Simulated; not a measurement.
# Dy2P2O8, r2SCAN: a self-consistent calculation at fixed positions

Program: an electronic-structure code (development build), plane waves with its own PAW datasets. The cell is a slab in vacuum. It was generated, and needn't be a real material.

## Input

Lengths are in Å, energies in eV and positions fractional. Keys for the starting density, mixing and convergence are left out.

```yaml
crystal:
  lattice:
    - [5.643552, 0.0, 0.0]
    - [-2.569607, 4.992044, 0.0]
    - [0.0, 0.0, 11.846047]
  atoms:
    - { symbol: Dy, position: [0.746477, 0.991655, 0.105074] }
    - { symbol: Dy, position: [0.733146, 0.491812, 0.303696] }
    - { symbol: P, position: [0.236311, 0.996855, 0.306152] }
    - { symbol: P, position: [0.236601, 0.494811, 0.102124] }
    - { symbol: O, position: [0.162029, 0.748077, 0.377019] }
    - { symbol: O, position: [0.170248, 0.247254, 0.030137] }
    - { symbol: O, position: [0.979863, 0.921185, 0.233674] }
    - { symbol: O, position: [0.998829, 0.430249, 0.171125] }
    - { symbol: O, position: [0.32679, 0.753766, 0.027348] }
    - { symbol: O, position: [0.484383, 0.072573, 0.233401] }
    - { symbol: O, position: [0.4885, 0.565463, 0.174318] }
    - { symbol: O, position: [0.306338, 0.250335, 0.377901] }
kpoints:
  mp_grid: { grid: [4, 4, 1], shift: [0.0, 0.5, 0.0] }
magnetization:
  spin_polarized: false
scf:
  occupations: { method: fermi_dirac }
  lower_state_search: standard
hamiltonian:
  pseudopotentials: { kind: paw }
  xc: r2scan
basis:
  ecutwfc: 500
```

## Result

- Free energy: -27306.9101 eV per cell, -2275.5758 eV per atom (its zero depends on the PAW datasets)
- Energy extrapolated to zero smearing: -27306.6478 eV per cell
- Valence electrons: 98
- k-points at the start of the run: 8
- Spin: not polarised

Electrons near each atom are the smooth valence density's integral over a sphere (radii in Å: Dy 1.40, P 1.39, O 0.95). The spheres may overlap, only waves up to 11 Å⁻¹ are summed, and the values aren't ionic charges.

| Atom | Electrons |
|---|---|
| Dy 1 | 17.87 |
| Dy 2 | 17.85 |
| P 3 | 9.85 |
| P 4 | 10.10 |
| O 5 | 5.92 |
| O 6 | 5.91 |
| O 7 | 5.97 |
| O 8 | 6.05 |
| O 9 | 5.85 |
| O 10 | 5.98 |
| O 11 | 5.98 |
| O 12 | 5.88 |

Long-wave Fourier components of the smooth valence density, as its integral over the cell times exp(-iG·r), in electrons:

| h k l | d, Å | Re | Im |
|---|---|---|---|
| 0 0 1 | 11.846 | 20.8 | -69.4 |
| 0 0 2 | 5.923 | -17.4 | -11.3 |
| 1 0 0 | 5.018 | -0.47 | 5.62 |
| 0 1 0 | 4.992 | -0.10 | 0.04 |
| 1 -1 0 | 4.806 | 2.12 | 0.28 |
| 1 0 1 | 4.620 | 11.1 | 4.06 |
| 1 0 -1 | 4.620 | -11.5 | 2.61 |
| 0 1 1 | 4.600 | 10.7 | 4.13 |
| 0 1 -1 | 4.600 | 11.2 | -2.61 |
| 1 -1 1 | 4.453 | -9.52 | 28.4 |
| 1 -1 -1 | 4.453 | 8.30 | 32.3 |
| 0 0 3 | 3.949 | 10.2 | -8.64 |
| 1 0 2 | 3.829 | 11.6 | -15.7 |
| 1 0 -2 | 3.829 | -9.06 | -15.7 |

This state isn't known to be the ground state.
